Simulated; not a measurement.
# Y2Se6Ag2Ba2, PBE: a self-consistent calculation at fixed positions

Program: an electronic-structure code (development build), plane waves with its own PAW datasets. The cell is strained, with displaced atoms. It was generated, and needn't be a real material.

## Input

Lengths are in Å, energies in eV and positions fractional. Keys for the starting density, mixing and convergence are left out.

```yaml
crystal:
  lattice:
    - [4.161325, -0.054645, 0.063205]
    - [2.171092, -7.274808, 0.075696]
    - [-0.158588, 0.066853, -10.724059]
  atoms:
    - { symbol: "Y", position: [0.001535, 0.966122, 0.989705] }
    - { symbol: "Y", position: [0.021212, 0.980466, 0.475073] }
    - { symbol: Se, position: [0.656915, 0.741356, 0.944404] }
    - { symbol: Se, position: [0.388426, 0.248522, 0.452738] }
    - { symbol: Se, position: [0.384405, 0.271226, 0.05602] }
    - { symbol: Se, position: [0.607563, 0.730256, 0.549454] }
    - { symbol: Ag, position: [0.518006, 0.952219, 0.758259] }
    - { symbol: Ag, position: [0.454236, 0.057243, 0.251617] }
    - { symbol: Se, position: [0.067587, 0.843891, 0.245148] }
    - { symbol: Se, position: [0.911123, 0.173612, 0.746203] }
    - { symbol: Ba, position: [0.272845, 0.500977, 0.735628] }
    - { symbol: Ba, position: [0.743271, 0.50208, 0.237774] }
kpoints:
  mp_grid: { grid: [5, 3, 2], shift: [0.0, 0.0, 0.5] }
magnetization:
  spin_polarized: false
scf:
  occupations: { method: fermi_dirac }
  lower_state_search: "off"
hamiltonian:
  pseudopotentials: { kind: paw }
  xc: pbe
basis:
  ecutwfc: 420
```

## Result

- Free energy: -67609.7602 eV per cell, -5634.1467 eV per atom (its zero depends on the PAW datasets)
- Energy extrapolated to zero smearing: -67609.7601 eV per cell
- Valence electrons: 176
- k-points at the start of the run: 15
- Spin: not polarised

Electrons near each atom are the smooth valence density's integral over a sphere (radii in Å: Y 1.40, Se 1.40, Ag 1.40, Ba 1.40). The spheres may overlap, only waves up to 11 Å⁻¹ are summed, and the values aren't ionic charges.

| Atom | Electrons |
|---|---|
| Y 1 | 8.87 |
| Y 2 | 8.88 |
| Se 3 | 15.22 |
| Se 4 | 15.12 |
| Se 5 | 15.03 |
| Se 6 | 15.11 |
| Ag 7 | 18.16 |
| Ag 8 | 18.22 |
| Se 9 | 15.26 |
| Se 10 | 15.12 |
| Ba 11 | 7.35 |
| Ba 12 | 7.35 |

Long-wave Fourier components of the smooth valence density, as its integral over the cell times exp(-iG·r), in electrons:

| h k l | d, Å | Re | Im |
|---|---|---|---|
| 0 0 1 | 10.720 | 0.36 | -0.78 |
| 0 1 0 | 7.245 | 46.3 | 1.30 |
| 0 1 -1 | 6.036 | 4.43 | 4.00 |
| 0 1 1 | 5.970 | -4.72 | -0.04 |
| 0 0 2 | 5.360 | -13.5 | 1.49 |
| 0 1 -2 | 4.333 | -17.9 | -4.13 |
| 0 1 2 | 4.285 | -23.2 | 11.5 |
| 1 1 0 | 4.025 | -25.7 | 1.59 |
| 1 0 0 | 3.971 | -30.3 | -0.02 |
| 1 1 -1 | 3.808 | -21.7 | 4.93 |
| 1 0 -1 | 3.755 | 22.0 | 5.34 |
| 1 1 1 | 3.729 | 16.5 | 4.31 |
| 1 0 1 | 3.693 | -16.4 | 2.00 |
| 0 2 0 | 3.623 | -16.3 | 2.65 |

This state isn't known to be the ground state.
